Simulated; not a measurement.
# Cs2Ni2Cl6, a composed functional: a self-consistent calculation at fixed positions

Program: an electronic-structure code (development build), plane waves with its own PAW datasets. The cell is strained, with displaced atoms. It was generated, and needn't be a real material.

## Input

Lengths are in Å, energies in eV and positions fractional. Keys for the starting density, mixing and convergence are left out.

```yaml
crystal:
  lattice:
    - [3.669111, 5.978327, 0.129875]
    - [-3.373954, 5.807918, 0.219689]
    - [-0.074547, 0.167515, 5.954239]
  atoms:
    - { symbol: Cs, position: [0.330377, 0.330462, 0.745417] }
    - { symbol: Cs, position: [0.642176, 0.712282, 0.243388] }
    - { symbol: Ni, position: [0.019019, 0.005722, 0.01304] }
    - { symbol: Ni, position: [0.979887, 0.006396, 0.493674] }
    - { symbol: Cl, position: [0.134204, 0.157642, 0.253764] }
    - { symbol: Cl, position: [0.870363, 0.282254, 0.775965] }
    - { symbol: Cl, position: [0.680486, 0.169163, 0.243431] }
    - { symbol: Cl, position: [0.824562, 0.868799, 0.728665] }
    - { symbol: Cl, position: [0.120809, 0.684366, 0.289136] }
    - { symbol: Cl, position: [0.312848, 0.835781, 0.737999] }
kpoints:
  mp_grid: { grid: [3, 3, 3], shift: [0.0, 0.0, 0.0] }
magnetization:
  spin_polarized: false
scf:
  occupations: { method: cold, width: 0.188 }
  lower_state_search: "off"
hamiltonian:
  pseudopotentials: { kind: paw }
  xc: { exchange: { rpw86: 0.14, rpbe: 0.86 }, correlation: lda }
basis:
  ecutwfc: 420
```

## Result

- Free energy: -29884.5829 eV per cell, -2988.4583 eV per atom (its zero depends on the PAW datasets)
- Energy extrapolated to zero smearing: -29884.5613 eV per cell
- Valence electrons: 96
- k-points at the start of the run: 14
- Spin: not polarised

Electrons near each atom are the smooth valence density's integral over a sphere (radii in Å: Cs 1.40, Ni 1.38, Cl 1.28). The spheres may overlap, only waves up to 11 Å⁻¹ are summed, and the values aren't ionic charges.

| Atom | Electrons |
|---|---|
| Cs 1 | 6.74 |
| Cs 2 | 6.73 |
| Ni 3 | 17.69 |
| Ni 4 | 17.75 |
| Cl 5 | 6.38 |
| Cl 6 | 6.38 |
| Cl 7 | 6.31 |
| Cl 8 | 6.34 |
| Cl 9 | 6.30 |
| Cl 10 | 6.30 |

Long-wave Fourier components of the smooth valence density, as its integral over the cell times exp(-iG·r), in electrons:

| h k l | d, Å | Re | Im |
|---|---|---|---|
| 1 0 0 | 6.176 | 35.8 | 0.49 |
| 0 0 1 | 5.945 | -1.57 | -1.92 |
| 0 1 0 | 5.908 | 37.8 | -1.65 |
| 1 1 0 | 5.880 | 34.0 | -0.15 |
| 1 1 1 | 4.309 | -1.10 | -6.57 |
| 0 1 1 | 4.305 | 1.67 | -3.86 |
| 1 0 1 | 4.297 | 1.63 | -4.16 |
| 1 0 -1 | 4.269 | -3.07 | 0.16 |
| 0 1 -1 | 4.085 | -2.05 | -1.02 |
| 1 1 -1 | 4.063 | 0.97 | -5.04 |
| 1 -1 0 | 3.517 | 28.3 | 4.96 |
| 2 1 0 | 3.500 | 27.3 | -0.97 |
| 1 2 0 | 3.353 | 27.8 | -5.08 |
| 2 0 0 | 3.088 | 16.6 | -1.13 |

This state isn't known to be the ground state.
